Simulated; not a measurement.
# Ti3Pd5, PBEsol: a self-consistent calculation at fixed positions

Program: an electronic-structure code (development build), plane waves with its own PAW datasets. The cell matches entry 1522190 of the Crystallography Open Database, at 1.007 times its volume per atom.

## Input

Lengths are in Å, energies in eV and positions fractional. Keys for the starting density, mixing and convergence are left out.

```yaml
crystal:
  lattice:
    - [3.27085, 0.0, 0.0]
    - [0.0, 3.27085, 0.0]
    - [0.0, 0.0, 11.463513]
  atoms:
    - { symbol: Ti, position: [0.5, 0.5, 0.125] }
    - { symbol: Ti, position: [0.5, 0.5, 0.875] }
    - { symbol: Pd, position: [0.0, 0.0, 0.25] }
    - { symbol: Pd, position: [0.0, 0.0, 0.75] }
    - { symbol: Pd, position: [0.0, 0.0, 0.0] }
    - { symbol: Pd, position: [0.5, 0.5, 0.375] }
    - { symbol: Pd, position: [0.5, 0.5, 0.625] }
    - { symbol: Ti, position: [0.0, 0.0, 0.5] }
kpoints:
  mp_grid: { grid: [6, 6, 2], shift: [0.5, 0.5, 0.0] }
magnetization:
  spin_polarized: false
scf:
  occupations: { method: cold, width: 0.0807 }
  lower_state_search: "off"
hamiltonian:
  pseudopotentials: { kind: paw }
  xc: pbesol
basis:
  ecutwfc: 420
```

## Result

- Free energy: -41959.5466 eV per cell, -5244.9433 eV per atom (its zero depends on the PAW datasets)
- Energy extrapolated to zero smearing: -41959.5459 eV per cell
- Valence electrons: 126
- k-points at the start of the run: 12
- Spin: not polarised

Electrons near each atom are the smooth valence density's integral over a sphere (radii in Å: Ti 1.40, Pd 1.40). The spheres may overlap, only waves up to 11 Å⁻¹ are summed, and the values aren't ionic charges.

| Atom | Electrons |
|---|---|
| Ti 1 | 10.92 |
| Ti 2 | 10.92 |
| Pd 3 | 17.44 |
| Pd 4 | 17.44 |
| Pd 5 | 17.50 |
| Pd 6 | 17.44 |
| Pd 7 | 17.44 |
| Ti 8 | 10.89 |

Long-wave Fourier components of the smooth valence density, as its integral over the cell times exp(-iG·r), in electrons:

| h k l | d, Å | Re | Im |
|---|---|---|---|
| 0 0 1 | 11.463 | -2.47 | 0.00 |
| 0 0 2 | 5.732 | -5.65 | 0.00 |
| 0 0 3 | 3.821 | 12.1 | 0.00 |
| 0 1 0 | 3.271 | 4.65 | 0.00 |
| 1 0 0 | 3.271 | 4.65 | 0.00 |
| 0 1 1 | 3.145 | 11.0 | 0.00 |
| 0 1 -1 | 3.145 | 11.0 | 0.00 |
| 1 0 1 | 3.145 | 11.0 | 0.00 |
| 1 0 -1 | 3.145 | 11.0 | 0.00 |
| 0 0 4 | 2.866 | 4.25 | 0.00 |
| 0 1 2 | 2.841 | -4.24 | 0.00 |
| 0 1 -2 | 2.841 | -4.24 | 0.00 |
| 1 0 2 | 2.841 | -4.24 | 0.00 |
| 1 0 -2 | 2.841 | -4.24 | 0.00 |

This state isn't known to be the ground state.
